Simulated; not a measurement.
# Dy4Ge8Ni4, r2SCAN: a self-consistent calculation at fixed positions

Program: an electronic-structure code (development build), plane waves with its own PAW datasets. The cell is strained, with displaced atoms. It was generated, and needn't be a real material.

## Input

Lengths are in Å, energies in eV and positions fractional. Keys for the starting density, mixing and convergence are left out.

```yaml
crystal:
  lattice:
    - [0.010205, 8.670881, 0.00336]
    - [4.069016, 0.00481, 0.006274]
    - [2.027789, 4.334862, -7.709687]
  atoms:
    - { symbol: Dy, position: [0.718781, 0.188936, 0.582589] }
    - { symbol: Dy, position: [0.299122, 0.783509, 0.407866] }
    - { symbol: Dy, position: [0.28028, 0.003615, 0.995108] }
    - { symbol: Dy, position: [0.735788, 0.011092, 0.989744] }
    - { symbol: Ge, position: [0.913397, 0.395364, 0.160318] }
    - { symbol: Ge, position: [0.090161, 0.609747, 0.837463] }
    - { symbol: Ge, position: [0.581813, 0.56664, 0.843773] }
    - { symbol: Ge, position: [0.408179, 0.420675, 0.178384] }
    - { symbol: Ge, position: [0.355527, 0.188031, 0.616235] }
    - { symbol: Ge, position: [0.04391, 0.187328, 0.613298] }
    - { symbol: Ge, position: [0.654072, 0.829981, 0.372929] }
    - { symbol: Ge, position: [0.969795, 0.796618, 0.381591] }
    - { symbol: Ni, position: [0.58578, 0.352423, 0.305392] }
    - { symbol: Ni, position: [0.104161, 0.366764, 0.307146] }
    - { symbol: Ni, position: [0.420054, 0.646176, 0.710095] }
    - { symbol: Ni, position: [0.891939, 0.673169, 0.692535] }
kpoints:
  mp_grid: { grid: [3, 5, 3], shift: [0.0, 0.5, 0.0] }
magnetization:
  spin_polarized: false
scf:
  occupations: { method: fermi_dirac }
hamiltonian:
  pseudopotentials: { kind: paw }
  xc: r2scan
basis:
  ecutwfc: 500
```

## Result

- Free energy: -100268.1109 eV per cell, -6266.7569 eV per atom (its zero depends on the PAW datasets)
- Energy extrapolated to zero smearing: -100267.5078 eV per cell
- Valence electrons: 264
- k-points at the start of the run: 23
- Spin: not polarised

Electrons near each atom are the smooth valence density's integral over a sphere (radii in Å: Dy 1.40, Ge 1.40, Ni 1.38). The spheres may overlap, only waves up to 11 Å⁻¹ are summed, and the values aren't ionic charges.

| Atom | Electrons |
|---|---|
| Dy 1 | 17.99 |
| Dy 2 | 18.06 |
| Dy 3 | 17.84 |
| Dy 4 | 17.84 |
| Ge 5 | 13.00 |
| Ge 6 | 12.97 |
| Ge 7 | 13.34 |
| Ge 8 | 13.39 |
| Ge 9 | 13.20 |
| Ge 10 | 13.28 |
| Ge 11 | 13.24 |
| Ge 12 | 13.37 |
| Ni 13 | 18.14 |
| Ni 14 | 18.16 |
| Ni 15 | 18.05 |
| Ni 16 | 18.06 |

Long-wave Fourier components of the smooth valence density, as its integral over the cell times exp(-iG·r), in electrons:

| h k l | d, Å | Re | Im |
|---|---|---|---|
| 0 0 1 | 7.715 | -28.5 | -0.48 |
| 1 0 0 | 7.561 | -7.31 | 0.07 |
| 1 0 1 | 7.556 | -9.51 | -0.50 |
| 1 0 -1 | 4.425 | -1.35 | -0.23 |
| 1 0 2 | 4.422 | 6.14 | -2.48 |
| 2 0 1 | 4.335 | -32.8 | 1.17 |
| 0 1 0 | 3.938 | -17.5 | 0.82 |
| 0 1 1 | 3.932 | -21.8 | 4.98 |
| 0 0 2 | 3.857 | -22.3 | 7.61 |
| 2 0 0 | 3.781 | 1.65 | 4.48 |
| 2 0 2 | 3.778 | 1.95 | 1.09 |
| 1 1 1 | 3.687 | -2.06 | -1.88 |
| 1 -1 0 | 3.680 | -5.60 | 3.18 |
| 1 1 0 | 3.331 | 5.37 | 6.53 |

This state isn't known to be the ground state.
